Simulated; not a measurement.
# Sn2Rb4Au7, r2SCAN: a self-consistent calculation at fixed positions

Program: an electronic-structure code (development build), plane waves with its own PAW datasets. The cell is a slab in vacuum. It was generated, and needn't be a real material.

## Input

Lengths are in Å, energies in eV and positions fractional. Keys for the starting density, mixing and convergence are left out.

```yaml
crystal:
  lattice:
    - [10.789642, 0.0, 0.0]
    - [-2.367185, 6.623099, 0.0]
    - [0.0, 0.0, 22.01073882]
  atoms:
    - { symbol: Sn, position: [0.457038, 0.191256, 0.52705883] }
    - { symbol: Sn, position: [0.710476, 0.331868, 0.51633148] }
    - { symbol: Rb, position: [0.474101, 0.691252, 0.4496796] }
    - { symbol: Rb, position: [0.701114, 0.855375, 0.61382487] }
    - { symbol: Au, position: [0.997098, 0.95668, 0.38617513] }
    - { symbol: Au, position: [0.785514, 0.675253, 0.45079612] }
    - { symbol: Au, position: [0.901639, 0.443648, 0.60309022] }
    - { symbol: Au, position: [0.839299, 0.071097, 0.4685882] }
    - { symbol: Au, position: [0.360227, 0.909887, 0.59423833] }
    - { symbol: Au, position: [0.392026, 0.500118, 0.60435415] }
    - { symbol: Au, position: [0.27692, 0.122638, 0.44384377] }
    - { symbol: Rb, position: [0.118811, 0.533423, 0.47081832] }
    - { symbol: Rb, position: [0.066947, 0.994039, 0.57859756] }
kpoints:
  mp_grid: { grid: [2, 3, 1], shift: [0.0, 0.5, 0.0] }
magnetization:
  spin_polarized: false
scf:
  occupations: { method: fermi_dirac }
  lower_state_search: "off"
hamiltonian:
  pseudopotentials: { kind: paw }
  xc: r2scan
efield:
  axis: 3
  dipole_correction: true
  amplitude: 0.095
basis:
  ecutwfc: 500
```

## Result

- Free energy: -117332.0659 eV per cell, -9025.5435 eV per atom (its zero depends on the PAW datasets)
- Energy extrapolated to zero smearing: -117331.9727 eV per cell
- Valence electrons: 197
- k-points at the start of the run: 4
- Spin: not polarised

Electrons near each atom are the smooth valence density's integral over a sphere (radii in Å: Sn 1.40, Rb 1.40, Au 1.40). The spheres may overlap, only waves up to 11 Å⁻¹ are summed, and the values aren't ionic charges.

| Atom | Electrons |
|---|---|
| Sn 1 | 12.49 |
| Sn 2 | 12.31 |
| Rb 3 | 7.45 |
| Rb 4 | 7.44 |
| Au 5 | 17.71 |
| Au 6 | 17.83 |
| Au 7 | 17.77 |
| Au 8 | 17.81 |
| Au 9 | 17.88 |
| Au 10 | 17.72 |
| Au 11 | 17.79 |
| Rb 12 | 7.43 |
| Rb 13 | 7.44 |

Long-wave Fourier components of the smooth valence density, as its integral over the cell times exp(-iG·r), in electrons:

| h k l | d, Å | Re | Im |
|---|---|---|---|
| 0 0 1 | 22.011 | -173 | 14.4 |
| 0 0 2 | 11.005 | 111 | -19.1 |
| 1 0 0 | 10.160 | 4.87 | 7.48 |
| 1 0 1 | 9.225 | 3.08 | -28.0 |
| 1 0 -1 | 9.225 | -7.68 | 10.7 |
| 1 0 2 | 7.465 | -13.4 | 41.8 |
| 1 0 -2 | 7.465 | 5.95 | -18.2 |
| 0 0 3 | 7.337 | -37.8 | 9.79 |
| 1 -1 0 | 6.670 | 17.7 | -18.6 |
| 0 1 0 | 6.623 | 18.0 | -4.20 |
| 1 -1 1 | 6.383 | -19.3 | -6.33 |
| 1 -1 -1 | 6.383 | -8.70 | 42.3 |
| 0 1 1 | 6.342 | -13.8 | -12.4 |
| 0 1 -1 | 6.342 | -17.8 | 26.4 |

This state isn't known to be the ground state.
